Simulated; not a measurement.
# TbIn, r2SCAN: a self-consistent calculation at fixed positions

Program: an electronic-structure code (development build), plane waves with its own PAW datasets. The cell is a known structure type with other elements put in, at an estimated volume. It was generated, and needn't be a real material.

## Input

Lengths are in Å, energies in eV and positions fractional. Keys for the starting density, mixing and convergence are left out.

```yaml
crystal:
  lattice:
    - [0.0, 2.886005, 2.886005]
    - [2.886005, 0.0, 2.886005]
    - [2.886005, 2.886005, 0.0]
  atoms:
    - { symbol: Tb, position: [0.0, 0.0, 0.0] }
    - { symbol: In, position: [0.5, 0.5, 0.5] }
kpoints:
  mp_grid: { grid: [5, 5, 5], shift: [0.0, 0.0, 0.0] }
magnetization:
  spin_polarized: false
scf:
  occupations: { method: gaussian, width: 0.0655 }
  lower_state_search: standard
hamiltonian:
  pseudopotentials: { kind: paw }
  xc: r2scan
basis:
  ecutwfc: 500
```

## Result

- Free energy: -15562.6091 eV per cell, -7781.3046 eV per atom (its zero depends on the PAW datasets)
- Energy extrapolated to zero smearing: -15562.6050 eV per cell
- Valence electrons: 32
- k-points at the start of the run: 63 (the crystal's symmetry wasn't imposed)
- Spin: not polarised

Electrons near each atom are the smooth valence density's integral over a sphere (radii in Å: Tb 1.40, In 1.40). The spheres may overlap, only waves up to 11 Å⁻¹ are summed, and the values aren't ionic charges.

| Atom | Electrons |
|---|---|
| Tb 1 | 16.95 |
| In 2 | 11.77 |

Long-wave Fourier components of the smooth valence density, as its integral over the cell times exp(-iG·r), in electrons:

| h k l | d, Å | Re | Im |
|---|---|---|---|
| 0 0 1 | 3.333 | 4.22 | 0.00 |
| 0 1 0 | 3.333 | 4.22 | 0.00 |
| 1 0 0 | 3.333 | 4.21 | 0.00 |
| 1 1 1 | 3.333 | 4.21 | 0.00 |
| 0 1 1 | 2.886 | 18.4 | 0.00 |
| 1 0 1 | 2.886 | 18.4 | 0.00 |
| 1 1 0 | 2.886 | 18.4 | 0.00 |
| 0 1 -1 | 2.041 | 12.7 | 0.00 |
| 1 0 -1 | 2.041 | 12.8 | 0.00 |
| 1 1 2 | 2.041 | 12.8 | 0.00 |
| 1 2 1 | 2.041 | 12.8 | 0.00 |
| 1 -1 0 | 2.041 | 12.8 | 0.00 |
| 2 1 1 | 2.041 | 12.8 | 0.00 |
| 0 1 2 | 1.740 | 2.49 | 0.00 |

This state isn't known to be the ground state.
